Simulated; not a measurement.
# La2NiO4, r2SCAN +U: a self-consistent calculation at fixed positions

Program: an electronic-structure code (development build), plane waves with its own PAW datasets. The cell matches entry 2002186 of the Crystallography Open Database, at 1.030 times its volume per atom.

## Input

Lengths are in Å, energies in eV and positions fractional. Keys for the starting density, mixing and convergence are left out.

```yaml
crystal:
  lattice:
    - [-1.957249, 1.957249, 6.40448635]
    - [1.957249, -1.957249, 6.40448635]
    - [1.957249, 1.957249, -6.40448635]
  atoms:
    - { symbol: La, position: [0.3625, 0.3625, 0.0] }
    - { symbol: La, position: [0.6375, 0.6375, 0.0] }
    - { symbol: Ni, position: [0.0, 0.0, 0.0] }
    - { symbol: O, position: [0.5, 0.0, 0.5] }
    - { symbol: O, position: [0.0, 0.5, 0.5] }
    - { symbol: O, position: [0.1797, 0.1797, 0.0] }
    - { symbol: O, position: [0.8203, 0.8203, 0.0] }
kpoints:
  mp_grid: { grid: [5, 5, 6], shift: [0.5, 0.5, 0.0] }
magnetization:
  spin_polarized: true
scf:
  occupations: { method: fermi_dirac }
hamiltonian:
  pseudopotentials: { kind: paw }
  xc: r2scan
  hubbard:
    projectors: all-electron-ortho-atomic
    sites: [{ species: Ni, l: d, u_eff: 4.68 }]
basis:
  ecutwfc: 500
```

## Result

- Free energy: -20658.2708 eV per cell, -2951.1815 eV per atom (its zero depends on the PAW datasets)
- Energy extrapolated to zero smearing: -20658.2703 eV per cell
- Valence electrons: 64
- k-points at the start of the run: 48
- Spin: collinear
- Total spin moment of the cell: about 2.0 μB

Electrons near each atom are the smooth valence density's integral over a sphere (radii in Å: La 1.40, Ni 1.38, O 0.95). The spheres may overlap, only waves up to 11 Å⁻¹ are summed, and the values aren't ionic charges. The spin moments are the program's own, from other spheres that don't overlap.

| Atom | Electrons | Spin moment, μB |
|---|---|---|
| La 1 | 8.14 | 0.00 |
| La 2 | 8.14 | 0.00 |
| Ni 3 | 17.96 | 1.71 |
| O 4 | 5.79 | 0.07 |
| O 5 | 5.79 | 0.07 |
| O 6 | 5.64 | 0.04 |
| O 7 | 5.64 | 0.04 |

Eigenvalues of the Hubbard occupation matrices (spin up; spin down):

- Ni 3 3d: 0.99 0.99 0.99 0.99 1.00; 0.10 0.15 0.99 0.99 0.99

Long-wave Fourier components of the smooth valence density, as its integral over the cell times exp(-iG·r), in electrons:

| h k l | d, Å | Re | Im |
|---|---|---|---|
| 1 1 -1 | 6.404 | 18.2 | 0.00 |
| 0 1 0 | 3.744 | 11.9 | 0.00 |
| 0 1 -1 | 3.744 | 11.9 | 0.00 |
| 1 0 0 | 3.744 | 11.9 | 0.00 |
| 1 0 -1 | 3.744 | 11.9 | 0.00 |
| 2 2 -2 | 3.202 | 13.1 | 0.00 |
| 1 2 -2 | 2.885 | 10.9 | 0.00 |
| 1 2 -1 | 2.885 | 10.9 | 0.00 |
| 2 1 -2 | 2.885 | 10.9 | 0.00 |
| 2 1 -1 | 2.885 | 10.9 | 0.00 |
| 0 0 1 | 2.768 | 19.9 | 0.00 |
| 1 -1 0 | 2.768 | 19.9 | 0.00 |
| 0 2 -1 | 2.541 | -1.79 | 0.00 |
| 1 1 0 | 2.541 | -1.79 | 0.00 |

This state isn't known to be the ground state.
